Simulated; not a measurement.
# Lu2As2F8, r2SCAN: a self-consistent calculation at fixed positions

Program: an electronic-structure code (development build), plane waves with its own PAW datasets. The cell is a known structure type with other elements put in, at an estimated volume. It was generated, and needn't be a real material.

## Input

Lengths are in Å, energies in eV and positions fractional. Keys for the starting density, mixing and convergence are left out.

```yaml
crystal:
  lattice:
    - [-3.681404, 3.681404, 3.298907]
    - [3.681404, -3.681404, 3.298907]
    - [3.681404, 3.681404, -3.298907]
  atoms:
    - { symbol: Lu, position: [0.875, 0.125, 0.75] }
    - { symbol: Lu, position: [0.125, 0.875, 0.25] }
    - { symbol: As, position: [0.625, 0.375, 0.25] }
    - { symbol: As, position: [0.375, 0.625, 0.75] }
    - { symbol: F, position: [0.6322, 0.1989, 0.4333] }
    - { symbol: F, position: [0.1989, 0.2656, 0.5667] }
    - { symbol: F, position: [0.2656, 0.1989, 0.0667] }
    - { symbol: F, position: [0.1989, 0.6322, 0.9333] }
    - { symbol: F, position: [0.3678, 0.8011, 0.5667] }
    - { symbol: F, position: [0.8011, 0.3678, 0.0667] }
    - { symbol: F, position: [0.7344, 0.8011, 0.9333] }
    - { symbol: F, position: [0.8011, 0.7344, 0.4333] }
kpoints:
  mp_grid: { grid: [4, 4, 4], shift: [0.5, 0.5, 0.5] }
magnetization:
  spin_polarized: false
scf:
  occupations: { method: fermi_dirac }
  lower_state_search: "off"
hamiltonian:
  pseudopotentials: { kind: paw }
  xc: r2scan
basis:
  ecutwfc: 500
```

## Result

- Free energy: -45688.8701 eV per cell, -3807.4058 eV per atom (its zero depends on the PAW datasets)
- Energy extrapolated to zero smearing: -45688.7553 eV per cell
- Valence electrons: 136
- k-points at the start of the run: 11
- Spin: not polarised

Electrons near each atom are the smooth valence density's integral over a sphere (radii in Å: Lu 1.40, As 1.40, F 0.96). The spheres may overlap, only waves up to 11 Å⁻¹ are summed, and the values aren't ionic charges.

| Atom | Electrons |
|---|---|
| Lu 1 | 22.67 |
| Lu 2 | 22.67 |
| As 3 | 15.78 |
| As 4 | 15.78 |
| F 5 | 6.82 |
| F 6 | 6.82 |
| F 7 | 6.82 |
| F 8 | 6.82 |
| F 9 | 6.82 |
| F 10 | 6.82 |
| F 11 | 6.82 |
| F 12 | 6.82 |

Long-wave Fourier components of the smooth valence density, as its integral over the cell times exp(-iG·r), in electrons:

| h k l | d, Å | Re | Im |
|---|---|---|---|
| 0 1 0 | 4.914 | 10.1 | 0.00 |
| 0 1 -1 | 4.914 | -10.1 | 0.00 |
| 1 0 0 | 4.914 | 10.1 | 0.00 |
| 1 0 -1 | 4.914 | 10.1 | 0.00 |
| 1 -1 -1 | 3.681 | 67.7 | 0.00 |
| 1 -1 1 | 3.681 | -67.7 | 0.00 |
| 1 -2 0 | 2.946 | 2.65 | 0.00 |
| 1 -2 1 | 2.946 | 2.65 | 0.00 |
| 2 -1 0 | 2.946 | 2.65 | 0.00 |
| 2 -1 -1 | 2.946 | -2.65 | 0.00 |
| 0 1 1 | 2.946 | -2.65 | 0.00 |
| 0 1 -2 | 2.946 | 2.65 | 0.00 |
| 1 0 1 | 2.946 | 2.65 | 0.00 |
| 1 0 -2 | 2.946 | 2.65 | 0.00 |

This state isn't known to be the ground state.
